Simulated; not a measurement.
# V2O6La2, PBE +U: a self-consistent calculation at fixed positions

Program: an electronic-structure code (development build), plane waves with its own PAW datasets. The cell is a known structure type with other elements put in, at an estimated volume. It was generated, and needn't be a real material.

## Input

Lengths are in Å, energies in eV and positions fractional. Keys for the starting density, mixing and convergence are left out.

```yaml
crystal:
  lattice:
    - [0.0, 4.06882028, 4.06882028]
    - [4.06882028, 0.0, 4.06882028]
    - [4.06882028, 4.06882028, 0.0]
  symmetry: { detect: false, time_reversal: true }
  atoms:
    - { symbol: V, position: [0.0, 0.0, 0.0], spin: 2.0 }
    - { symbol: V, position: [0.5, 0.5, 0.5], spin: -2.0 }
    - { symbol: O, position: [0.75, 0.25, 0.25] }
    - { symbol: O, position: [0.25, 0.75, 0.75] }
    - { symbol: O, position: [0.25, 0.75, 0.25] }
    - { symbol: O, position: [0.75, 0.25, 0.75] }
    - { symbol: O, position: [0.25, 0.25, 0.75] }
    - { symbol: O, position: [0.75, 0.75, 0.25] }
    - { symbol: La, position: [0.25, 0.25, 0.25] }
    - { symbol: La, position: [0.75, 0.75, 0.75] }
kpoints:
  mp_grid: { grid: [4, 4, 4], shift: [0.0, 0.0, 0.0] }
magnetization:
  spin_polarized: true
scf:
  occupations: { method: fermi_dirac }
hamiltonian:
  pseudopotentials: { kind: paw }
  xc: pbe
  hubbard:
    projectors: all-electron-ortho-atomic
    sites: [{ species: V, l: d, u_eff: 4.49 }]
basis:
  ecutwfc: 420
```

## Result

- Free energy: -21736.9109 eV per cell, -2173.6911 eV per atom (its zero depends on the PAW datasets)
- Energy extrapolated to zero smearing: -21736.9109 eV per cell
- Valence electrons: 84
- k-points at the start of the run: 36
- Spin: collinear
- Total spin moment of the cell: about 0.0 μB

Electrons near each atom are the smooth valence density's integral over a sphere (radii in Å: V 1.40, O 0.95, La 1.40). The spheres may overlap, only waves up to 11 Å⁻¹ are summed, and the values aren't ionic charges. The spin moments are the program's own, from other spheres that don't overlap.

| Atom | Electrons | Spin moment, μB |
|---|---|---|
| V 1 | 12.62 | 1.55 |
| V 2 | 12.62 | -1.55 |
| O 3 | 5.68 | 0.00 |
| O 4 | 5.68 | 0.00 |
| O 5 | 5.68 | 0.00 |
| O 6 | 5.68 | 0.00 |
| O 7 | 5.68 | 0.00 |
| O 8 | 5.68 | 0.00 |
| La 9 | 8.00 | 0.00 |
| La 10 | 8.00 | 0.00 |

Long-wave Fourier components of the smooth valence density, as the integral over the cell of the density times exp(-iG·r), in electrons:

| h k l | d, Å | Re | Im |
|---|---|---|---|
| 0 0 1 | 4.698 | -0.02 | 0.00 |
| 0 1 0 | 4.698 | 0.02 | 0.00 |
| 0 1 1 | 4.069 | 18.1 | 0.00 |
| 1 0 1 | 4.069 | 18.2 | 0.00 |
| 1 1 0 | 4.069 | 18.2 | 0.00 |
| 0 1 -1 | 2.877 | 14.6 | 0.00 |
| 1 0 -1 | 2.877 | 14.5 | 0.00 |
| 1 1 2 | 2.877 | 14.5 | 0.00 |
| 1 2 1 | 2.877 | 14.5 | 0.00 |
| 1 -1 0 | 2.877 | 14.5 | 0.00 |
| 2 1 1 | 2.877 | 14.4 | 0.00 |
| 0 1 2 | 2.454 | -0.12 | 0.00 |
| 0 2 1 | 2.454 | 0.12 | 0.00 |
| 1 0 2 | 2.454 | -0.07 | 0.00 |

This state isn't known to be the ground state.
